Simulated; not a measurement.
# Ag2Be4, r2SCAN: a self-consistent calculation at fixed positions

Program: an electronic-structure code (development build), plane waves with its own PAW datasets. The cell is strained, with displaced atoms. It was generated, and needn't be a real material.

## Input

Lengths are in Å, energies in eV and positions fractional. Keys for the starting density, mixing and convergence are left out.

```yaml
crystal:
  lattice:
    - [0.005831, 3.104115, 3.130414]
    - [3.13413, 0.016519, 3.119726]
    - [3.166207, 3.125504, -0.015558]
  atoms:
    - { symbol: Ag, position: [0.987656, 0.023287, 0.010785] }
    - { symbol: Ag, position: [0.2409, 0.25134, 0.241059] }
    - { symbol: Be, position: [0.643354, 0.619146, 0.606018] }
    - { symbol: Be, position: [0.123548, 0.641095, 0.64918] }
    - { symbol: Be, position: [0.608879, 0.619983, 0.120473] }
    - { symbol: Be, position: [0.643603, 0.141622, 0.584821] }
kpoints:
  mp_grid: { grid: [5, 5, 5], shift: [0.5, 0.0, 0.0] }
magnetization:
  spin_polarized: false
scf:
  occupations: { method: fermi_dirac, width: 0.0513 }
  lower_state_search: "off"
hamiltonian:
  pseudopotentials: { kind: paw }
  xc: r2scan
basis:
  ecutwfc: 500
```

## Result

- Free energy: -15580.6945 eV per cell, -2596.7824 eV per atom (its zero depends on the PAW datasets)
- Energy extrapolated to zero smearing: -15580.6914 eV per cell
- Valence electrons: 46
- k-points at the start of the run: 63
- Spin: not polarised

Electrons near each atom are the smooth valence density's integral over a sphere (radii in Å: Ag 1.40, Be 1.31). The spheres may overlap, only waves up to 11 Å⁻¹ are summed, and the values aren't ionic charges.

| Atom | Electrons |
|---|---|
| Ag 1 | 18.48 |
| Ag 2 | 18.48 |
| Be 3 | 2.25 |
| Be 4 | 2.26 |
| Be 5 | 2.28 |
| Be 6 | 2.31 |

Long-wave Fourier components of the smooth valence density, as its integral over the cell times exp(-iG·r), in electrons:

| h k l | d, Å | Re | Im |
|---|---|---|---|
| 0 0 1 | 3.639 | 13.6 | -14.0 |
| 1 1 1 | 3.615 | 11.2 | 11.0 |
| 1 0 0 | 3.606 | 13.8 | -11.7 |
| 0 1 0 | 3.590 | 12.5 | -15.0 |
| 0 1 1 | 3.147 | -0.51 | -3.37 |
| 1 1 0 | 3.133 | 0.26 | -1.54 |
| 1 0 1 | 3.106 | 0.20 | -1.35 |
| 1 0 -1 | 2.229 | 19.0 | 1.25 |
| 1 1 2 | 2.224 | 18.8 | -0.47 |
| 1 2 1 | 2.211 | 18.5 | -1.75 |
| 0 1 -1 | 2.208 | 18.9 | -1.30 |
| 2 1 1 | 2.204 | 18.8 | 1.02 |
| 1 -1 0 | 2.197 | 18.6 | 2.66 |
| 0 1 2 | 1.906 | 6.62 | 5.50 |

This state isn't known to be the ground state.
